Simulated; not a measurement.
# SbBi, PBE: a self-consistent calculation at fixed positions

Program: an electronic-structure code (development build), plane waves with its own PAW datasets. The cell is a crystal's, with a point defect. It was generated, and needn't be a real material.

## Input

Lengths are in Å, energies in eV and positions fractional. Keys for the starting density, mixing and convergence are left out.

```yaml
crystal:
  lattice:
    - [2.311314, 3.960404, -0.054086]
    - [-2.26244, 3.932187, -0.044618]
    - [-2.286945, 1.251884, 3.928589]
  atoms:
    - { symbol: Sb, position: [0.243273, 0.464943, 0.752422] }
    - { symbol: Bi, position: [0.751939, 0.527186, 0.266168] }
kpoints:
  mp_grid: { grid: [5, 6, 5], shift: [0.0, 0.0, 0.5] }
magnetization:
  spin_polarized: false
scf:
  occupations: { method: fermi_dirac }
  lower_state_search: "off"
hamiltonian:
  pseudopotentials: { kind: paw }
  xc: pbe
basis:
  ecutwfc: 420
```

## Result

- Free energy: -18880.9670 eV per cell, -9440.4835 eV per atom (its zero depends on the PAW datasets)
- Energy extrapolated to zero smearing: -18880.9588 eV per cell
- Valence electrons: 30
- k-points at the start of the run: 76
- Spin: not polarised

Electrons near each atom are the smooth valence density's integral over a sphere (radii in Å: Sb 1.40, Bi 1.40). The spheres may overlap, only waves up to 11 Å⁻¹ are summed, and the values aren't ionic charges.

| Atom | Electrons |
|---|---|
| Sb 1 | 12.98 |
| Bi 2 | 12.72 |

Long-wave Fourier components of the smooth valence density, as its integral over the cell times exp(-iG·r), in electrons:

| h k l | d, Å | Re | Im |
|---|---|---|---|
| 0 0 1 | 3.939 | -0.86 | 0.78 |
| 1 1 0 | 3.771 | -4.47 | 0.56 |
| 1 0 0 | 3.752 | 0.56 | -0.76 |
| 0 1 1 | 3.724 | 4.70 | -0.90 |
| 1 0 -1 | 3.325 | -18.2 | -1.33 |
| 0 1 0 | 3.290 | -17.8 | -0.61 |
| 1 1 1 | 3.244 | -17.3 | 0.08 |
| 1 1 -1 | 2.394 | 12.8 | 1.48 |
| 1 0 1 | 2.354 | 12.7 | -0.46 |
| 0 1 2 | 2.353 | 12.3 | -0.78 |
| 2 1 0 | 2.292 | 11.9 | 0.98 |
| 1 -1 -1 | 2.287 | 12.1 | 0.31 |
| 1 2 1 | 2.268 | 10.9 | 0.65 |
| 1 0 -2 | 2.046 | 0.44 | 1.48 |

This state isn't known to be the ground state.
